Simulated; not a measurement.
# BiKS2, PBEsol: a self-consistent calculation at fixed positions

Program: an electronic-structure code (development build), plane waves with its own PAW datasets. The cell is a known structure type with other elements put in, at an estimated volume. It was generated, and needn't be a real material.

## Input

Lengths are in Å, energies in eV and positions fractional. Keys for the starting density, mixing and convergence are left out.

```yaml
crystal:
  lattice:
    - [4.122165, 0.0, 0.0]
    - [-2.061082, 3.569903, 0.0]
    - [-2.061082, 1.189964, 7.420267]
  atoms:
    - { symbol: Bi, position: [0.5, 0.5, 0.5] }
    - { symbol: K, position: [0.0, 0.0, 0.0] }
    - { symbol: S, position: [0.23852, 0.76148, 0.71556] }
    - { symbol: S, position: [0.76148, 0.23852, 0.28444] }
kpoints:
  mp_grid: { grid: [5, 5, 3], shift: [0.0, 0.0, 0.0] }
magnetization:
  spin_polarized: false
scf:
  occupations: { method: fermi_dirac }
  lower_state_search: "off"
hamiltonian:
  pseudopotentials: { kind: paw }
  xc: pbesol
basis:
  ecutwfc: 420
```

## Result

- Free energy: -15531.1055 eV per cell, -3882.7764 eV per atom (its zero depends on the PAW datasets)
- Energy extrapolated to zero smearing: -15531.1054 eV per cell
- Valence electrons: 36
- k-points at the start of the run: 24
- Spin: not polarised

Electrons near each atom are the smooth valence density's integral over a sphere (radii in Å: Bi 1.40, K 1.40, S 1.32). The spheres may overlap, only waves up to 11 Å⁻¹ are summed, and the values aren't ionic charges.

| Atom | Electrons |
|---|---|
| Bi 1 | 12.60 |
| K 2 | 7.85 |
| S 3 | 5.23 |
| S 4 | 5.23 |

Long-wave Fourier components of the smooth valence density, as the integral over the cell of the density times exp(-iG·r), in electrons:

| h k l | d, Å | Re | Im |
|---|---|---|---|
| 0 0 1 | 7.420 | -7.52 | 0.00 |
| 0 0 2 | 3.710 | 8.86 | 0.00 |
| 0 1 0 | 3.525 | -2.85 | 0.00 |
| 1 -1 -1 | 3.525 | -2.85 | 0.00 |
| 1 0 0 | 3.525 | -2.85 | 0.00 |
| 1 -1 0 | 3.399 | 8.07 | 0.00 |
| 0 1 1 | 3.399 | 8.07 | 0.00 |
| 1 0 -1 | 3.399 | 8.07 | 0.00 |
| 1 -1 -2 | 3.005 | 18.0 | 0.00 |
| 0 1 -1 | 3.005 | 18.0 | 0.00 |
| 1 0 1 | 3.005 | 18.0 | 0.00 |
| 0 1 2 | 2.785 | -0.93 | 0.00 |
| 1 0 -2 | 2.785 | -0.93 | 0.00 |
| 1 -1 1 | 2.785 | -0.93 | 0.00 |

This state isn't known to be the ground state.
